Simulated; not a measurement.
# Ir4Lu4Si4, r2SCAN +U: a self-consistent calculation at fixed positions

Program: an electronic-structure code (development build), plane waves with its own PAW datasets. The cell is strained, with displaced atoms. It was generated, and needn't be a real material.

## Input

Lengths are in Å, energies in eV and positions fractional. Keys for the starting density, mixing and convergence are left out.

```yaml
crystal:
  lattice:
    - [6.683891, -0.001721, -0.005312]
    - [-0.00107, 4.152713, 0.001515]
    - [-0.005941, 0.002725, 7.472545]
  atoms:
    - { symbol: Ir, position: [0.349844, 0.17333, 0.442536] }
    - { symbol: Ir, position: [0.196557, 0.71103, 0.917967] }
    - { symbol: Ir, position: [0.853095, 0.25917, 0.061234] }
    - { symbol: Ir, position: [0.669352, 0.727749, 0.574796] }
    - { symbol: Lu, position: [0.032657, 0.241258, 0.682143] }
    - { symbol: Lu, position: [0.504412, 0.780657, 0.169593] }
    - { symbol: Lu, position: [0.495778, 0.187749, 0.868553] }
    - { symbol: Lu, position: [0.022269, 0.748876, 0.324822] }
    - { symbol: Si, position: [0.23647, 0.270022, 0.096176] }
    - { symbol: Si, position: [0.299207, 0.762819, 0.590353] }
    - { symbol: Si, position: [0.665847, 0.341554, 0.375945] }
    - { symbol: Si, position: [0.805012, 0.770873, 0.8815] }
kpoints:
  mp_grid: { grid: [3, 4, 3], shift: [0.5, 0.0, 0.5] }
magnetization:
  spin_polarized: false
scf:
  occupations: { method: fermi_dirac }
  lower_state_search: "off"
hamiltonian:
  pseudopotentials: { kind: paw }
  xc: r2scan
  hubbard:
    projectors: all-electron-ortho-atomic
    sites: [{ species: Ir, l: d, u: 3.55, j: 0.47 }]
basis:
  ecutwfc: 500
```

## Result

- Free energy: -109325.8812 eV per cell, -9110.4901 eV per atom (its zero depends on the PAW datasets)
- Energy extrapolated to zero smearing: -109325.7849 eV per cell
- Valence electrons: 184
- k-points at the start of the run: 19
- Spin: not polarised

Electrons near each atom are the smooth valence density's integral over a sphere (radii in Å: Ir 1.40, Lu 1.40, Si 1.40). The spheres may overlap, only waves up to 11 Å⁻¹ are summed, and the values aren't ionic charges.

| Atom | Electrons |
|---|---|
| Ir 1 | 16.58 |
| Ir 2 | 16.37 |
| Ir 3 | 16.20 |
| Ir 4 | 16.29 |
| Lu 5 | 22.98 |
| Lu 6 | 23.16 |
| Lu 7 | 23.18 |
| Lu 8 | 22.90 |
| Si 9 | 3.92 |
| Si 10 | 4.33 |
| Si 11 | 4.00 |
| Si 12 | 3.68 |

Eigenvalues of the Hubbard occupation matrices (for one spin):

- Ir 1 5d: 0.77 0.81 0.82 0.86 0.87
- Ir 2 5d: 0.77 0.81 0.81 0.84 0.87
- Ir 3 5d: 0.78 0.80 0.82 0.84 0.86
- Ir 4 5d: 0.78 0.81 0.84 0.85 0.86

Long-wave Fourier components of the smooth valence density, as its integral over the cell times exp(-iG·r), in electrons:

| h k l | d, Å | Re | Im |
|---|---|---|---|
| 0 0 1 | 7.473 | 6.45 | 0.42 |
| 1 0 0 | 6.684 | -4.08 | -9.51 |
| 1 0 -1 | 4.986 | -18.3 | -1.36 |
| 1 0 1 | 4.978 | -12.0 | 4.81 |
| 0 1 0 | 4.153 | 11.8 | 2.48 |
| 0 0 2 | 3.736 | -3.20 | 4.33 |
| 0 1 1 | 3.631 | 40.3 | -5.58 |
| 0 1 -1 | 3.629 | -40.3 | -6.24 |
| 1 -1 0 | 3.528 | -12.1 | -1.44 |
| 1 1 0 | 3.526 | -14.2 | -7.50 |
| 2 0 0 | 3.342 | 45.1 | -7.16 |
| 1 0 -2 | 3.264 | -36.3 | 5.67 |
| 1 0 2 | 3.259 | 11.1 | -0.38 |
| 1 -1 -1 | 3.192 | -27.0 | 3.82 |

This state isn't known to be the ground state.
